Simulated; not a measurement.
# Sb4, a composed functional: a self-consistent calculation at fixed positions

Program: an electronic-structure code (development build), plane waves with its own PAW datasets. The cell is strained, with displaced atoms. It was generated, and needn't be a real material.

## Input

Lengths are in Å, energies in eV and positions fractional. Keys for the starting density, mixing and convergence are left out.

```yaml
crystal:
  lattice:
    - [4.320666, 2.553665, -3.784681]
    - [-2.159087, 3.614027, -0.142261]
    - [2.28951, 1.1371, 3.840442]
  atoms:
    - { symbol: Sb, position: [0.285338, 0.472072, 0.973805] }
    - { symbol: Sb, position: [0.74832, 0.98578, 0.483793] }
    - { symbol: Sb, position: [0.243506, 0.99999, 0.534995] }
    - { symbol: Sb, position: [0.730662, 0.485269, 0.044203] }
kpoints:
  mp_grid: { grid: [2, 3, 3], shift: [0, 0, 0] }
magnetization:
  spin_polarized: false
scf:
  occupations: { method: gaussian, width: 0.0326 }
hamiltonian:
  pseudopotentials: { kind: paw }
  xc: { exchange: pbe, correlation: pbe, exx: { coeff: 0.316 } }
basis:
  ecutwfc: 420
```

## Result

The hybrid ran on the mesh above. Its free energy and density were then corrected to a 3×4×4 mesh, by adding the change that a PBE run showed between the two meshes.

- Free energy: -25954.9455 eV per cell, -6488.7364 eV per atom (its zero depends on the PAW datasets)
- Valence electrons: 60
- k-points at the start of the run: 10
- Spin: not polarised

Electrons near each atom are the smooth valence density's integral over a sphere (radii in Å: Sb 1.40). The spheres may overlap, only waves up to 11 Å⁻¹ are summed, and the values aren't ionic charges.

| Atom | Electrons |
|---|---|
| Sb 1 | 13.07 |
| Sb 2 | 13.00 |
| Sb 3 | 13.02 |
| Sb 4 | 13.05 |

Long-wave Fourier components of the smooth valence density, as its integral over the cell times exp(-iG·r), in electrons:

| h k l | d, Å | Re | Im |
|---|---|---|---|
| 1 0 0 | 6.274 | -4.02 | 0.22 |
| 0 0 1 | 4.594 | -0.27 | 0.07 |
| 0 1 0 | 4.201 | 0.18 | -1.97 |
| 1 0 -1 | 3.815 | -11.7 | -0.36 |
| 1 0 1 | 3.607 | 3.97 | -0.21 |
| 1 1 0 | 3.511 | 2.01 | 0.18 |
| 1 -1 0 | 3.471 | 5.27 | -0.79 |
| 0 1 -1 | 3.215 | -36.5 | -5.40 |
| 2 0 0 | 3.137 | -35.5 | 0.80 |
| 0 1 1 | 2.997 | -34.3 | -1.07 |
| 1 1 -1 | 2.922 | 3.65 | 0.54 |
| 1 -1 1 | 2.804 | 1.56 | -0.11 |
| 1 -1 -1 | 2.736 | 3.24 | -1.01 |
| 1 1 1 | 2.674 | 1.58 | 0.00 |

This state isn't known to be the ground state.
